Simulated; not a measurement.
# Er4Se8O4, a composed functional: a self-consistent calculation at fixed positions

Program: an electronic-structure code (development build), plane waves with its own PAW datasets. The cell is a known structure type with other elements put in, at an estimated volume. It was generated, and needn't be a real material.

## Input

Lengths are in Å, energies in eV and positions fractional. Keys for the starting density, mixing and convergence are left out.

```yaml
crystal:
  lattice:
    - [6.485437, 0.0, 0.0]
    - [0.0, 13.018075, 0.0]
    - [0.0, 0.0, 3.936575]
  atoms:
    - { symbol: Er, position: [0.2897, 0.1293, 0.231] }
    - { symbol: Er, position: [0.2103, 0.8707, 0.731] }
    - { symbol: Er, position: [0.7897, 0.3707, 0.769] }
    - { symbol: Er, position: [0.7103, 0.6293, 0.269] }
    - { symbol: Se, position: [0.4849, 0.0268, 0.7319] }
    - { symbol: Se, position: [0.0151, 0.9732, 0.2319] }
    - { symbol: Se, position: [0.9849, 0.4732, 0.2681] }
    - { symbol: Se, position: [0.5151, 0.5268, 0.7681] }
    - { symbol: Se, position: [0.0888, 0.228, 0.7366] }
    - { symbol: Se, position: [0.4112, 0.772, 0.2366] }
    - { symbol: Se, position: [0.5888, 0.272, 0.2634] }
    - { symbol: Se, position: [0.9112, 0.728, 0.7634] }
    - { symbol: O, position: [0.295, 0.3783, 0.0002] }
    - { symbol: O, position: [0.205, 0.6217, 0.5002] }
    - { symbol: O, position: [0.795, 0.1217, 0.9998] }
    - { symbol: O, position: [0.705, 0.8783, 0.4998] }
kpoints:
  mp_grid: { grid: [3, 2, 5], shift: [0.5, 0.0, 0.0] }
magnetization:
  spin_polarized: false
scf:
  occupations: { method: fermi_dirac }
  lower_state_search: "off"
hamiltonian:
  pseudopotentials: { kind: paw }
  xc: { exchange: { rpbe: 0.76, rpw86: 0.24 }, correlation: lda }
total_charge: 2
basis:
  ecutwfc: 420
```

## Result

- Free energy: -95247.8044 eV per cell, -5952.9878 eV per atom (its zero depends on the PAW datasets)
- Energy extrapolated to zero smearing: -95246.9125 eV per cell
- Valence electrons: 238
- k-points at the start of the run: 12
- Spin: not polarised

Electrons near each atom are the smooth valence density's integral over a sphere (radii in Å: Er 1.40, Se 1.40, O 0.95). The spheres may overlap, only waves up to 11 Å⁻¹ are summed, and the values aren't ionic charges.

| Atom | Electrons |
|---|---|
| Er 1 | 20.16 |
| Er 2 | 20.16 |
| Er 3 | 20.16 |
| Er 4 | 20.16 |
| Se 5 | 14.91 |
| Se 6 | 14.91 |
| Se 7 | 14.91 |
| Se 8 | 14.91 |
| Se 9 | 14.93 |
| Se 10 | 14.93 |
| Se 11 | 14.93 |
| Se 12 | 14.93 |
| O 13 | 5.26 |
| O 14 | 5.26 |
| O 15 | 5.26 |
| O 16 | 5.26 |

Long-wave Fourier components of the smooth valence density, as its integral over the cell times exp(-iG·r), in electrons:

| h k l | d, Å | Re | Im |
|---|---|---|---|
| 0 2 0 | 6.509 | -4.22 | 0.00 |
| 1 1 0 | 5.805 | 0.00 | -45.0 |
| 1 -1 0 | 5.805 | 0.00 | -45.0 |
| 1 2 0 | 4.594 | 0.00 | 16.9 |
| 1 -2 0 | 4.594 | 0.00 | -16.9 |
| 0 1 1 | 3.768 | 0.00 | -14.2 |
| 0 1 -1 | 3.768 | 0.00 | -14.2 |
| 1 3 0 | 3.607 | 0.00 | 41.5 |
| 1 -3 0 | 3.607 | 0.00 | 41.5 |
| 0 2 1 | 3.369 | -33.8 | 0.00 |
| 0 2 -1 | 3.369 | 33.8 | 0.00 |
| 1 0 1 | 3.365 | 0.00 | 8.54 |
| 1 0 -1 | 3.365 | 0.00 | -8.54 |
| 1 1 1 | 3.258 | 7.11 | 18.1 |

This state isn't known to be the ground state.
